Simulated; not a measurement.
# Rh4Mg4Pr4, PBE: a self-consistent calculation at fixed positions

Program: an electronic-structure code (development build), plane waves with its own PAW datasets. The cell is disordered. It was generated, and needn't be a real material.

## Input

Lengths are in Å, energies in eV and positions fractional. Keys for the starting density, mixing and convergence are left out.

```yaml
crystal:
  lattice:
    - [6.571064, 1.19727, -0.820359]
    - [0.323871, 7.162541, -0.219429]
    - [0.464611, 0.854778, 5.843068]
  atoms:
    - { symbol: Rh, position: [0.280153, 0.140727, 0.823665] }
    - { symbol: Rh, position: [0.886574, 0.212855, 0.740727] }
    - { symbol: Rh, position: [0.262314, 0.37628, 0.444425] }
    - { symbol: Rh, position: [0.629787, 0.00131, 0.659286] }
    - { symbol: Mg, position: [0.556565, 0.73665, 0.088025] }
    - { symbol: Mg, position: [0.798825, 0.971351, 0.064855] }
    - { symbol: Mg, position: [0.499957, 0.444958, 0.76238] }
    - { symbol: Mg, position: [0.253488, 0.782503, 0.794383] }
    - { symbol: Pr, position: [0.14614, 0.018335, 0.347253] }
    - { symbol: Pr, position: [0.038987, 0.489852, 0.993913] }
    - { symbol: Pr, position: [0.682127, 0.327255, 0.283217] }
    - { symbol: Pr, position: [0.879341, 0.67141, 0.464191] }
kpoints:
  mp_grid: { grid: [3, 3, 3], shift: [0.5, 0.0, 0.5] }
magnetization:
  spin_polarized: false
scf:
  occupations: { method: fermi_dirac }
  lower_state_search: "off"
hamiltonian:
  pseudopotentials: { kind: paw }
  xc: pbe
basis:
  ecutwfc: 420
```

## Result

- Free energy: -61042.1663 eV per cell, -5086.8472 eV per atom (its zero depends on the PAW datasets)
- Energy extrapolated to zero smearing: -61041.3266 eV per cell
- Valence electrons: 160
- k-points at the start of the run: 14
- Spin: not polarised

Electrons near each atom are the smooth valence density's integral over a sphere (radii in Å: Rh 1.40, Mg 1.40, Pr 1.40). The spheres may overlap, only waves up to 11 Å⁻¹ are summed, and the values aren't ionic charges.

| Atom | Electrons |
|---|---|
| Rh 1 | 16.22 |
| Rh 2 | 16.22 |
| Rh 3 | 16.17 |
| Rh 4 | 16.13 |
| Mg 5 | 9.10 |
| Mg 6 | 9.26 |
| Mg 7 | 9.09 |
| Mg 8 | 9.13 |
| Pr 9 | 10.46 |
| Pr 10 | 10.54 |
| Pr 11 | 10.56 |
| Pr 12 | 10.57 |

Long-wave Fourier components of the smooth valence density, as its integral over the cell times exp(-iG·r), in electrons:

| h k l | d, Å | Re | Im |
|---|---|---|---|
| 0 1 0 | 6.934 | 9.09 | -23.5 |
| 1 0 0 | 6.549 | 2.05 | -0.42 |
| 0 0 1 | 5.876 | -5.14 | 25.0 |
| 1 1 0 | 5.422 | -9.06 | 3.60 |
| 0 1 1 | 4.787 | 16.7 | 24.6 |
| 1 0 -1 | 4.477 | -6.79 | 9.57 |
| 1 -1 0 | 4.295 | 5.23 | 12.7 |
| 1 0 1 | 4.277 | 5.31 | -3.72 |
| 0 1 -1 | 4.230 | -9.10 | -4.31 |
| 1 1 1 | 4.108 | 5.61 | -11.8 |
| 1 1 -1 | 3.872 | 3.11 | -15.5 |
| 1 -1 -1 | 3.660 | 2.01 | 20.0 |
| 0 2 0 | 3.467 | 3.42 | 3.12 |
| 1 2 0 | 3.404 | -0.48 | -9.56 |

This state isn't known to be the ground state.
